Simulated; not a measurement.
# Sc5Pd4Ga6, a composed functional: a self-consistent calculation at fixed positions

Program: an electronic-structure code (development build), plane waves with its own PAW datasets. The cell is a known structure type with other elements put in, at an estimated volume. It was generated, and needn't be a real material.

## Input

Lengths are in Å, energies in eV and positions fractional. Keys for the starting density, mixing and convergence are left out.

```yaml
crystal:
  lattice:
    - [-2.04368737, 4.86153744, 6.76261374]
    - [4.08737474, 0.0, 0.0]
    - [2.04368737, 4.86153744, -6.76261374]
  atoms:
    - { symbol: Sc, position: [0.0, 0.0, 0.0] }
    - { symbol: Sc, position: [0.27248, 0.27248, 0.72752] }
    - { symbol: Sc, position: [0.72752, 0.72752, 0.27248] }
    - { symbol: Sc, position: [0.6719, 0.5, 0.6719] }
    - { symbol: Sc, position: [0.3281, 0.5, 0.3281] }
    - { symbol: Pd, position: [0.43572, 0.16844, 0.09884] }
    - { symbol: Pd, position: [0.90116, 0.16844, 0.56428] }
    - { symbol: Pd, position: [0.56428, 0.83156, 0.90116] }
    - { symbol: Pd, position: [0.09884, 0.83156, 0.43572] }
    - { symbol: Ga, position: [0.72997, 0.35364, 0.02269] }
    - { symbol: Ga, position: [0.97731, 0.35364, 0.27003] }
    - { symbol: Ga, position: [0.27003, 0.64636, 0.97731] }
    - { symbol: Ga, position: [0.02269, 0.64636, 0.72997] }
    - { symbol: Ga, position: [0.41114, 0.91114, 0.58886] }
    - { symbol: Ga, position: [0.58886, 0.08886, 0.41114] }
kpoints:
  mp_grid: { grid: [3, 5, 3], shift: [0.0, 0.0, 0.0] }
magnetization:
  spin_polarized: false
scf:
  occupations: { method: cold, width: 0.0367 }
  lower_state_search: "off"
hamiltonian:
  pseudopotentials: { kind: paw }
  xc: { exchange: { b88: 0.48, rpbe: 0.52 }, correlation: lda }
basis:
  ecutwfc: 420
```

## Result

- Free energy: -61921.1010 eV per cell, -4128.0734 eV per atom (its zero depends on the PAW datasets)
- Energy extrapolated to zero smearing: -61921.1011 eV per cell
- Valence electrons: 205
- k-points at the start of the run: 16
- Spin: not polarised

Electrons near each atom are the smooth valence density's integral over a sphere (radii in Å: Sc 1.40, Pd 1.40, Ga 1.40). The spheres may overlap, only waves up to 11 Å⁻¹ are summed, and the values aren't ionic charges.

| Atom | Electrons |
|---|---|
| Sc 1 | 9.40 |
| Sc 2 | 9.52 |
| Sc 3 | 9.52 |
| Sc 4 | 9.48 |
| Sc 5 | 9.48 |
| Pd 6 | 17.47 |
| Pd 7 | 17.47 |
| Pd 8 | 17.47 |
| Pd 9 | 17.47 |
| Ga 10 | 12.36 |
| Ga 11 | 12.36 |
| Ga 12 | 12.36 |
| Ga 13 | 12.36 |
| Ga 14 | 12.49 |
| Ga 15 | 12.49 |

Long-wave Fourier components of the smooth valence density, as its integral over the cell times exp(-iG·r), in electrons:

| h k l | d, Å | Re | Im |
|---|---|---|---|
| 0 0 1 | 7.895 | -5.47 | 0.00 |
| 1 0 0 | 7.895 | -5.47 | 0.00 |
| 1 0 -1 | 6.763 | -25.9 | 0.00 |
| 1 0 1 | 4.862 | -19.9 | 0.00 |
| 1 0 -2 | 4.090 | -12.6 | 0.00 |
| 2 0 -1 | 4.090 | -12.6 | 0.00 |
| 0 0 2 | 3.947 | 21.5 | 0.00 |
| 2 0 0 | 3.947 | 21.5 | 0.00 |
| 0 1 0 | 3.913 | 9.75 | 0.00 |
| 1 -1 -1 | 3.913 | 9.75 | 0.00 |
| 0 1 1 | 3.768 | -25.9 | 0.00 |
| 1 -1 0 | 3.768 | -25.9 | 0.00 |
| 2 0 -2 | 3.381 | -36.5 | 0.00 |
| 0 1 -1 | 3.292 | 1.75 | 0.00 |

This state isn't known to be the ground state.
